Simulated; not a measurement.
# InCs2Cl6, r2SCAN: a self-consistent calculation at fixed positions

Program: an electronic-structure code (development build), plane waves with its own PAW datasets. The cell is a known structure type with other elements put in, at an estimated volume. It was generated, and needn't be a real material.

## Input

Lengths are in Å, energies in eV and positions fractional. Keys for the starting density, mixing and convergence are left out.

```yaml
crystal:
  lattice:
    - [0.0, 5.257143, 5.257143]
    - [5.257143, 0.0, 5.257143]
    - [5.257143, 5.257143, 0.0]
  atoms:
    - { symbol: In, position: [0.0, 0.0, 0.0] }
    - { symbol: Cs, position: [0.25, 0.25, 0.25] }
    - { symbol: Cs, position: [0.75, 0.75, 0.75] }
    - { symbol: Cl, position: [0.2312, 0.7688, 0.7688] }
    - { symbol: Cl, position: [0.7688, 0.2312, 0.7688] }
    - { symbol: Cl, position: [0.7688, 0.2312, 0.2312] }
    - { symbol: Cl, position: [0.2312, 0.7688, 0.2312] }
    - { symbol: Cl, position: [0.7688, 0.7688, 0.2312] }
    - { symbol: Cl, position: [0.2312, 0.2312, 0.7688] }
kpoints:
  mp_grid: { grid: [3, 3, 3], shift: [0.0, 0.0, 0.0] }
magnetization:
  spin_polarized: false
scf:
  occupations: { method: fermi_dirac }
  lower_state_search: "off"
hamiltonian:
  pseudopotentials: { kind: paw }
  xc: r2scan
total_charge: -1
basis:
  ecutwfc: 500
```

## Result

- Free energy: -23497.7277 eV per cell, -2610.8586 eV per atom (its zero depends on the PAW datasets)
- Energy extrapolated to zero smearing: -23497.7277 eV per cell
- Valence electrons: 74
- k-points at the start of the run: 4
- Spin: not polarised

Electrons near each atom are the smooth valence density's integral over a sphere (radii in Å: In 1.40, Cs 1.40, Cl 1.28). The spheres may overlap, only waves up to 11 Å⁻¹ are summed, and the values aren't ionic charges.

| Atom | Electrons |
|---|---|
| In 1 | 11.63 |
| Cs 2 | 6.69 |
| Cs 3 | 6.69 |
| Cl 4 | 6.29 |
| Cl 5 | 6.29 |
| Cl 6 | 6.29 |
| Cl 7 | 6.29 |
| Cl 8 | 6.29 |
| Cl 9 | 6.29 |

Long-wave Fourier components of the smooth valence density, as its integral over the cell times exp(-iG·r), in electrons:

| h k l | d, Å | Re | Im |
|---|---|---|---|
| 0 1 0 | 6.070 | 15.2 | 0.00 |
| 1 0 0 | 6.070 | 15.2 | 0.00 |
| 0 0 1 | 6.070 | 15.2 | 0.00 |
| 1 1 1 | 6.070 | 15.2 | 0.00 |
| 0 1 1 | 5.257 | 10.2 | 0.00 |
| 1 0 1 | 5.257 | 10.2 | 0.00 |
| 1 1 0 | 5.257 | 10.2 | 0.00 |
| 1 -1 0 | 3.717 | 8.59 | 0.00 |
| 1 2 1 | 3.717 | 8.59 | 0.00 |
| 2 1 1 | 3.717 | 8.59 | 0.00 |
| 0 1 -1 | 3.717 | 8.59 | 0.00 |
| 1 0 -1 | 3.717 | 8.59 | 0.00 |
| 1 1 2 | 3.717 | 8.59 | 0.00 |
| 0 2 1 | 3.170 | 6.95 | 0.00 |

This state isn't known to be the ground state.
